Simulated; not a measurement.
# O4IPrBi2, a composed functional: a self-consistent calculation at fixed positions

Program: an electronic-structure code (development build), plane waves with its own PAW datasets. The cell is strained, with displaced atoms. It was generated, and needn't be a real material.

## Input

Lengths are in Å, energies in eV and positions fractional. Keys for the starting density, mixing and convergence are left out.

```yaml
crystal:
  lattice:
    - [3.833394, 0.007464, -0.000927]
    - [0.007464, 3.864482, -0.01258]
    - [-0.002245, -0.030488, 9.325769]
  atoms:
    - { symbol: O, position: [0.498231, 0.024394, 0.849465] }
    - { symbol: O, position: [0.961662, 0.524797, 0.856004] }
    - { symbol: O, position: [0.4984, 0.000281, 0.157023] }
    - { symbol: O, position: [0.063602, 0.509571, 0.149556] }
    - { symbol: I, position: [0.018646, 0.004901, 0.484919] }
    - { symbol: Pr, position: [0.013136, 0.967469, 0.014237] }
    - { symbol: Bi, position: [0.506914, 0.544255, 0.747846] }
    - { symbol: Bi, position: [0.491014, 0.515384, 0.27613] }
kpoints:
  mp_grid: { grid: [5, 5, 2], shift: [0.5, 0.5, 0.0] }
magnetization:
  spin_polarized: false
scf:
  occupations: { method: fermi_dirac }
  lower_state_search: "off"
hamiltonian:
  pseudopotentials: { kind: paw }
  xc: { exchange: b88, correlation: lda }
basis:
  ecutwfc: 420
```

## Result

- Free energy: -42009.9520 eV per cell, -5251.2440 eV per atom (its zero depends on the PAW datasets)
- Energy extrapolated to zero smearing: -42009.7262 eV per cell
- Valence electrons: 84
- k-points at the start of the run: 26
- Spin: not polarised

Electrons near each atom are the smooth valence density's integral over a sphere (radii in Å: O 0.95, I 1.40, Pr 1.40, Bi 1.40). The spheres may overlap, only waves up to 11 Å⁻¹ are summed, and the values aren't ionic charges.

| Atom | Electrons |
|---|---|
| O 1 | 5.79 |
| O 2 | 5.82 |
| O 3 | 5.79 |
| O 4 | 5.84 |
| I 5 | 15.25 |
| Pr 6 | 10.65 |
| Bi 7 | 13.00 |
| Bi 8 | 12.91 |

Long-wave Fourier components of the smooth valence density, as the integral over the cell of the density times exp(-iG·r), in electrons:

| h k l | d, Å | Re | Im |
|---|---|---|---|
| 0 0 1 | 9.326 | 7.03 | -2.62 |
| 0 0 2 | 4.663 | -6.24 | 4.48 |
| 0 1 0 | 3.864 | 0.62 | 5.08 |
| 1 0 0 | 3.833 | -0.33 | -3.05 |
| 0 1 -1 | 3.578 | -1.99 | 3.35 |
| 0 1 1 | 3.562 | -4.60 | 0.22 |
| 1 0 -1 | 3.546 | 0.78 | 2.02 |
| 1 0 1 | 3.545 | -6.23 | -1.25 |
| 0 0 3 | 3.108 | -17.7 | -4.53 |
| 0 1 -2 | 2.985 | 29.2 | -0.74 |
| 0 1 2 | 2.966 | 29.7 | -3.32 |
| 1 0 -2 | 2.962 | 33.8 | -0.04 |
| 1 0 2 | 2.961 | 28.8 | -2.41 |
| 1 1 0 | 2.727 | 11.2 | -1.18 |

This state isn't known to be the ground state. Spin polarisation was switched off, and a magnetic state may lie much lower.
